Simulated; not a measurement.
# H4Ti2Fe2, revPBE0: a self-consistent calculation at fixed positions

Program: an electronic-structure code (development build), plane waves with its own PAW datasets. The cell is strained, with displaced atoms. It was generated, and needn't be a real material.

## Input

Lengths are in Å, energies in eV and positions fractional. Keys for the starting density, mixing and convergence are left out.

```yaml
crystal:
  lattice:
    - [4.667152, -0.009619, 0.027397]
    - [-0.581012, 4.562926, -0.037654]
    - [0.016497, -0.02086, 2.762983]
  atoms:
    - { symbol: H, position: [0.010711, 0.96095, 0.024509] }
    - { symbol: Ti, position: [0.299752, 0.252203, 0.500885] }
    - { symbol: Ti, position: [0.692023, 0.758602, 0.542175] }
    - { symbol: H, position: [0.562476, 0.000615, 0.054974] }
    - { symbol: H, position: [0.026193, 0.499557, 0.469577] }
    - { symbol: H, position: [0.516378, 0.561306, 0.005604] }
    - { symbol: Fe, position: [0.212732, 0.732712, 0.055341] }
    - { symbol: Fe, position: [0.787557, 0.249133, 0.93407] }
kpoints:
  mp_grid: { grid: [3, 3, 4], shift: [0, 0, 0] }
magnetization:
  spin_polarized: false
scf:
  occupations: { method: fermi_dirac, width: 0.0879 }
hamiltonian:
  pseudopotentials: { kind: paw }
  xc: revpbe0
basis:
  ecutwfc: 420
```

## Result

The hybrid ran on the mesh above. Its free energy and density were then corrected to a 4×4×6 mesh, by adding the change that a revPBE run showed between the two meshes.

- Free energy: -14028.4788 eV per cell, -1753.5599 eV per atom (its zero depends on the PAW datasets)
- Valence electrons: 60
- k-points at the start of the run: 19
- Spin: not polarised

Electrons near each atom are the smooth valence density's integral over a sphere (radii in Å: H 0.66, Ti 1.40, Fe 1.40). The spheres may overlap, only waves up to 11 Å⁻¹ are summed, and the values aren't ionic charges.

| Atom | Electrons |
|---|---|
| H 1 | 0.78 |
| Ti 2 | 11.15 |
| Ti 3 | 11.41 |
| H 4 | 0.81 |
| H 5 | 0.71 |
| H 6 | 0.79 |
| Fe 7 | 16.50 |
| Fe 8 | 16.35 |

Long-wave Fourier components of the smooth valence density, as its integral over the cell times exp(-iG·r), in electrons:

| h k l | d, Å | Re | Im |
|---|---|---|---|
| 1 0 0 | 4.628 | 0.15 | 0.06 |
| 0 1 0 | 4.561 | -1.00 | 0.44 |
| 1 -1 0 | 3.479 | -9.34 | 2.73 |
| 1 1 0 | 3.059 | 8.29 | 1.57 |
| 0 0 1 | 2.763 | 8.23 | 2.06 |
| 1 0 1 | 2.382 | -1.45 | -0.12 |
| 0 1 -1 | 2.379 | -6.00 | 0.43 |
| 1 0 -1 | 2.362 | 15.4 | 0.76 |
| 0 1 1 | 2.347 | 5.60 | 1.09 |
| 2 0 0 | 2.314 | -24.2 | -1.26 |
| 0 2 0 | 2.281 | -28.0 | -1.52 |
| 1 -1 1 | 2.184 | -27.1 | 1.46 |
| 2 -1 0 | 2.180 | -14.2 | -0.63 |
| 1 -2 0 | 2.159 | 1.54 | 0.09 |

This state isn't known to be the ground state.
